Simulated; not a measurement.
# F6PdMn, r2SCAN: a self-consistent calculation at fixed positions

Program: an electronic-structure code (development build), plane waves with its own PAW datasets. The cell is a known structure type with other elements put in, then strained and with its atoms displaced. It was generated, and needn't be a real material.

## Input

Lengths are in Å, energies in eV and positions fractional. Keys for the starting density, mixing and convergence are left out.

```yaml
crystal:
  lattice:
    - [4.998817, 0.014813, 0.042968]
    - [-2.48658, 4.354319, -0.052163]
    - [0.031489, -2.940826, 4.716077]
  atoms:
    - { symbol: F, position: [0.203649, 0.898284, 0.740092] }
    - { symbol: F, position: [0.883219, 0.089326, 0.759747] }
    - { symbol: F, position: [0.682079, 0.529918, 0.756947] }
    - { symbol: F, position: [0.810855, 0.160579, 0.269635] }
    - { symbol: F, position: [0.172164, 0.946991, 0.283387] }
    - { symbol: F, position: [0.326128, 0.486513, 0.275469] }
    - { symbol: Pd, position: [0.965734, 0.950801, 0.029371] }
    - { symbol: Mn, position: [0.57351, 0.016693, 0.516851] }
kpoints:
  mp_grid: { grid: [4, 5, 4], shift: [0.5, 0.5, 0.0] }
magnetization:
  spin_polarized: true
  magnetic_field: 146.78
scf:
  occupations: { method: fermi_dirac }
hamiltonian:
  pseudopotentials: { kind: paw }
  xc: r2scan
basis:
  ecutwfc: 500
```

## Result

- Free energy: -15743.6332 eV per cell, -1967.9541 eV per atom (its zero depends on the PAW datasets)
- Energy extrapolated to zero smearing: -15743.6262 eV per cell
- Valence electrons: 75
- k-points at the start of the run: 40
- Spin: collinear
- Total spin moment of the cell: about 5.0 μB

Electrons near each atom are the smooth valence density's integral over a sphere (radii in Å: F 0.96, Pd 1.40, Mn 1.40). The spheres may overlap, only waves up to 11 Å⁻¹ are summed, and the values aren't ionic charges. The spin moments are the program's own, from other spheres that don't overlap.

| Atom | Electrons | Spin moment, μB |
|---|---|---|
| F 1 | 6.73 | 0.01 |
| F 2 | 6.78 | 0.05 |
| F 3 | 6.93 | 0.05 |
| F 4 | 6.90 | 0.05 |
| F 5 | 6.82 | 0.03 |
| F 6 | 6.75 | 0.03 |
| Pd 7 | 19.15 | 0.26 |
| Mn 8 | 14.58 | 3.67 |

Long-wave Fourier components of the smooth valence density, as its integral over the cell times exp(-iG·r), in electrons:

| h k l | d, Å | Re | Im |
|---|---|---|---|
| 0 0 1 | 4.695 | -0.94 | -1.07 |
| 0 1 -1 | 4.183 | 4.64 | 5.04 |
| 1 0 0 | 4.164 | 8.99 | 6.69 |
| 1 -1 0 | 4.110 | 6.32 | 2.06 |
| 1 -1 1 | 3.722 | 31.5 | -5.92 |
| 1 0 -1 | 3.687 | 30.6 | 1.72 |
| 0 1 0 | 3.685 | 30.3 | 0.68 |
| 0 1 -2 | 2.759 | 11.0 | 8.93 |
| 1 0 1 | 2.747 | 10.9 | -1.82 |
| 1 -1 -1 | 2.702 | 12.2 | -3.31 |
| 1 1 -1 | 2.520 | 5.06 | 2.36 |
| 1 -2 1 | 2.507 | 3.64 | -6.74 |
| 2 -1 0 | 2.499 | 5.07 | -5.00 |
| 1 -1 2 | 2.384 | -2.90 | 2.13 |

This state isn't known to be the ground state.
